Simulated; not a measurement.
# KRhF6, r2SCAN with spin-orbit coupling: a self-consistent calculation at fixed positions

Program: an electronic-structure code (development build), plane waves with its own PAW datasets. The cell is a known structure type with other elements put in, at an estimated volume. It was generated, and needn't be a real material.

## Input

Lengths are in Å, energies in eV and positions fractional. Keys for the starting density, mixing and convergence are left out.

```yaml
crystal:
  lattice:
    - [2.742248, 4.749709, 0.0]
    - [-2.742248, 4.749709, 0.0]
    - [0.0, -3.166473, 4.937617]
  atoms:
    - { symbol: K, position: [0.5, 0.5, 0.5] }
    - { symbol: Rh, position: [0.0, 0.0, 0.0] }
    - { symbol: F, position: [0.2352, 0.8902, 0.7615] }
    - { symbol: F, position: [0.6361, 0.2352, 0.7615] }
    - { symbol: F, position: [0.8902, 0.6361, 0.7615] }
    - { symbol: F, position: [0.7648, 0.1098, 0.2385] }
    - { symbol: F, position: [0.3639, 0.7648, 0.2385] }
    - { symbol: F, position: [0.1098, 0.3639, 0.2385] }
kpoints:
  mp_grid: { grid: [4, 4, 4], shift: [0.0, 0.0, 0.5] }
magnetization:
  noncollinear: true
  spin_orbit: true
scf:
  occupations: { method: methfessel_paxton, width: 0.0916 }
hamiltonian:
  pseudopotentials: { kind: paw_fr }
  xc: r2scan
basis:
  ecutwfc: 500
```

## Result

- Free energy: -12804.1000 eV per cell, -1600.5125 eV per atom (its zero depends on the PAW datasets)
- Energy extrapolated to zero smearing: -12804.1026 eV per cell
- Valence electrons: 68
- k-points at the start of the run: 64 (the crystal's symmetry wasn't imposed)
- Spin: spinor wavefunctions, with every site's spin moment under 0.01 μB

Electrons near each atom are the smooth valence density's integral over a sphere (radii in Å: K 1.40, Rh 1.40, F 0.96). The spheres may overlap, only waves up to 11 Å⁻¹ are summed, and the values aren't ionic charges.

| Atom | Electrons |
|---|---|
| K 1 | 8.22 |
| Rh 2 | 16.01 |
| F 3 | 6.62 |
| F 4 | 6.62 |
| F 5 | 6.62 |
| F 6 | 6.62 |
| F 7 | 6.62 |
| F 8 | 6.62 |

Long-wave Fourier components of the smooth valence density, as its integral over the cell times exp(-iG·r), in electrons:

| h k l | d, Å | Re | Im |
|---|---|---|---|
| 0 0 1 | 4.938 | 9.40 | 0.00 |
| 0 1 0 | 4.523 | 9.02 | 0.00 |
| 1 0 0 | 4.523 | 9.02 | 0.00 |
| 1 1 -1 | 4.523 | 9.02 | 0.00 |
| 0 1 -1 | 3.998 | 23.6 | 0.00 |
| 1 0 -1 | 3.998 | 23.6 | 0.00 |
| 1 1 0 | 3.998 | 23.6 | 0.00 |
| 0 1 1 | 2.921 | 11.0 | 0.00 |
| 1 0 1 | 2.921 | 11.0 | 0.00 |
| 1 1 -2 | 2.921 | 11.0 | 0.00 |
| 1 -1 0 | 2.742 | -0.17 | 0.00 |
| 1 2 -1 | 2.742 | -0.17 | 0.00 |
| 2 1 -1 | 2.742 | -0.17 | 0.00 |
| 0 1 -2 | 2.514 | 3.10 | 0.00 |

A later search on this cell and these settings reached a state 57 meV per atom lower, so the state above isn't the ground state.
